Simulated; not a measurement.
# Sr2Mn2N6S6, r2SCAN: a self-consistent calculation at fixed positions

Program: an electronic-structure code (development build), plane waves with its own PAW datasets. The cell is a known structure type with other elements put in, then strained and with its atoms displaced. It was generated, and needn't be a real material.

## Input

Lengths are in Å, energies in eV and positions fractional. Keys for the starting density, mixing and convergence are left out.

```yaml
crystal:
  lattice:
    - [6.330665, -0.257437, 0.0578]
    - [-3.38828, 5.506255, -0.082009]
    - [-3.176886, 1.854641, 6.761136]
  atoms:
    - { symbol: Sr, position: [0.338159, 0.677841, 0.000283] }
    - { symbol: Sr, position: [0.65893, 0.352259, 0.981098] }
    - { symbol: Mn, position: [0.067489, 0.927513, 0.202416] }
    - { symbol: Mn, position: [0.933317, 0.063993, 0.808868] }
    - { symbol: "N", position: [0.195545, 0.080597, 0.72479] }
    - { symbol: "N", position: [0.925456, 0.362297, 0.765096] }
    - { symbol: "N", position: [0.620329, 0.815937, 0.723859] }
    - { symbol: "N", position: [0.798238, 0.946284, 0.261075] }
    - { symbol: "N", position: [0.109703, 0.601794, 0.275385] }
    - { symbol: "N", position: [0.384085, 0.210477, 0.275102] }
    - { symbol: S, position: [0.239993, 0.532044, 0.617615] }
    - { symbol: S, position: [0.479011, 0.120827, 0.620626] }
    - { symbol: S, position: [0.885913, 0.732638, 0.620216] }
    - { symbol: S, position: [0.732919, 0.455139, 0.391096] }
    - { symbol: S, position: [0.553637, 0.932086, 0.373103] }
    - { symbol: S, position: [0.098584, 0.250995, 0.399254] }
kpoints:
  mp_grid: { grid: [4, 4, 3], shift: [0.0, 0.5, 0.0] }
magnetization:
  spin_polarized: false
scf:
  occupations: { method: fermi_dirac }
  lower_state_search: "off"
hamiltonian:
  pseudopotentials: { kind: paw }
  xc: r2scan
basis:
  ecutwfc: 500
```

## Result

- Free energy: -22643.6944 eV per cell, -1415.2309 eV per atom (its zero depends on the PAW datasets)
- Energy extrapolated to zero smearing: -22643.4941 eV per cell
- Valence electrons: 116
- k-points at the start of the run: 24
- Spin: not polarised

Electrons near each atom are the smooth valence density's integral over a sphere (radii in Å: Sr 1.40, Mn 1.40, N 1.02, S 1.32). The spheres may overlap, only waves up to 11 Å⁻¹ are summed, and the values aren't ionic charges.

| Atom | Electrons |
|---|---|
| Sr 1 | 8.03 |
| Sr 2 | 8.03 |
| Mn 3 | 14.76 |
| Mn 4 | 15.40 |
| N 5 | 4.66 |
| N 6 | 4.70 |
| N 7 | 4.73 |
| N 8 | 4.67 |
| N 9 | 4.61 |
| N 10 | 4.74 |
| S 11 | 5.21 |
| S 12 | 5.24 |
| S 13 | 5.17 |
| S 14 | 5.33 |
| S 15 | 5.22 |
| S 16 | 5.23 |

Long-wave Fourier components of the smooth valence density, as its integral over the cell times exp(-iG·r), in electrons:

| h k l | d, Å | Re | Im |
|---|---|---|---|
| 0 0 1 | 6.806 | -0.06 | 1.20 |
| 1 -1 -1 | 5.408 | 17.3 | -0.28 |
| 0 1 0 | 5.211 | 18.7 | -1.80 |
| 1 0 0 | 5.097 | 17.8 | 0.48 |
| 1 -1 0 | 4.995 | 8.87 | 1.05 |
| 0 1 1 | 4.712 | 9.64 | 0.82 |
| 1 0 -1 | 4.664 | 11.0 | -0.32 |
| 1 -1 -2 | 3.740 | -4.48 | 0.11 |
| 0 1 -1 | 3.732 | -6.41 | 1.75 |
| 1 0 1 | 3.672 | -6.50 | 0.99 |
| 0 0 2 | 3.403 | -26.1 | 3.38 |
| 1 -1 1 | 3.349 | -14.3 | 1.07 |
| 1 -2 -1 | 3.226 | 14.2 | 0.64 |
| 0 1 2 | 3.220 | -13.0 | -0.44 |

This state isn't known to be the ground state.
